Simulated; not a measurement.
# LuHg, r2SCAN0: a self-consistent calculation at fixed positions

Program: an electronic-structure code (development build), plane waves with its own PAW datasets. The cell is a known structure type with other elements put in, then strained and with its atoms displaced. It was generated, and needn't be a real material.

## Input

Lengths are in Å, energies in eV and positions fractional. Keys for the starting density, mixing and convergence are left out.

```yaml
crystal:
  lattice:
    - [3.750258, 0.005807, 0.0115]
    - [0.005807, 3.688, -0.008893]
    - [0.0115, -0.008893, 3.688933]
  atoms:
    - { symbol: Lu, position: [0.483384, 0.500539, 0.493354] }
    - { symbol: Hg, position: [0.010469, 0.993512, 0.9777] }
kpoints:
  mp_grid: { grid: [3, 3, 3], shift: [0, 0, 0] }
magnetization:
  spin_polarized: false
scf:
  occupations: { method: fermi_dirac }
hamiltonian:
  pseudopotentials: { kind: paw }
  xc: r2scan0
basis:
  ecutwfc: 500
```

## Result

The hybrid ran on the mesh above. Its free energy and density were then corrected to a 5×5×5 mesh, by adding the change that an r2SCAN run showed between the two meshes.

- Free energy: -28565.1147 eV per cell, -14282.5573 eV per atom (its zero depends on the PAW datasets)
- Valence electrons: 45
- k-points at the start of the run: 14
- Spin: not polarised

Electrons near each atom are the smooth valence density's integral over a sphere (radii in Å: Lu 1.40, Hg 1.40). The spheres may overlap, only waves up to 11 Å⁻¹ are summed, and the values aren't ionic charges.

| Atom | Electrons |
|---|---|
| Lu 1 | 22.68 |
| Hg 2 | 18.70 |

Long-wave Fourier components of the smooth valence density, as its integral over the cell times exp(-iG·r), in electrons:

| h k l | d, Å | Re | Im |
|---|---|---|---|
| 1 0 0 | 3.750 | -4.35 | -2.97 |
| 0 0 1 | 3.689 | -4.56 | 1.25 |
| 0 1 0 | 3.688 | -4.46 | 0.66 |
| 1 0 1 | 2.638 | 26.6 | 3.12 |
| 1 1 0 | 2.634 | 26.7 | 1.31 |
| 1 -1 0 | 2.625 | 26.5 | 0.52 |
| 1 0 -1 | 2.622 | 26.5 | -1.28 |
| 0 1 -1 | 2.614 | 26.6 | -1.80 |
| 0 1 1 | 2.602 | 26.4 | 2.57 |
| 1 -1 1 | 2.147 | -4.87 | -1.73 |
| 1 1 1 | 2.144 | -4.93 | -0.95 |
| 1 1 -1 | 2.143 | -5.10 | -2.20 |
| 1 -1 -1 | 2.131 | -5.24 | -2.96 |
| 2 0 0 | 1.875 | 18.4 | 1.52 |

This state isn't known to be the ground state.
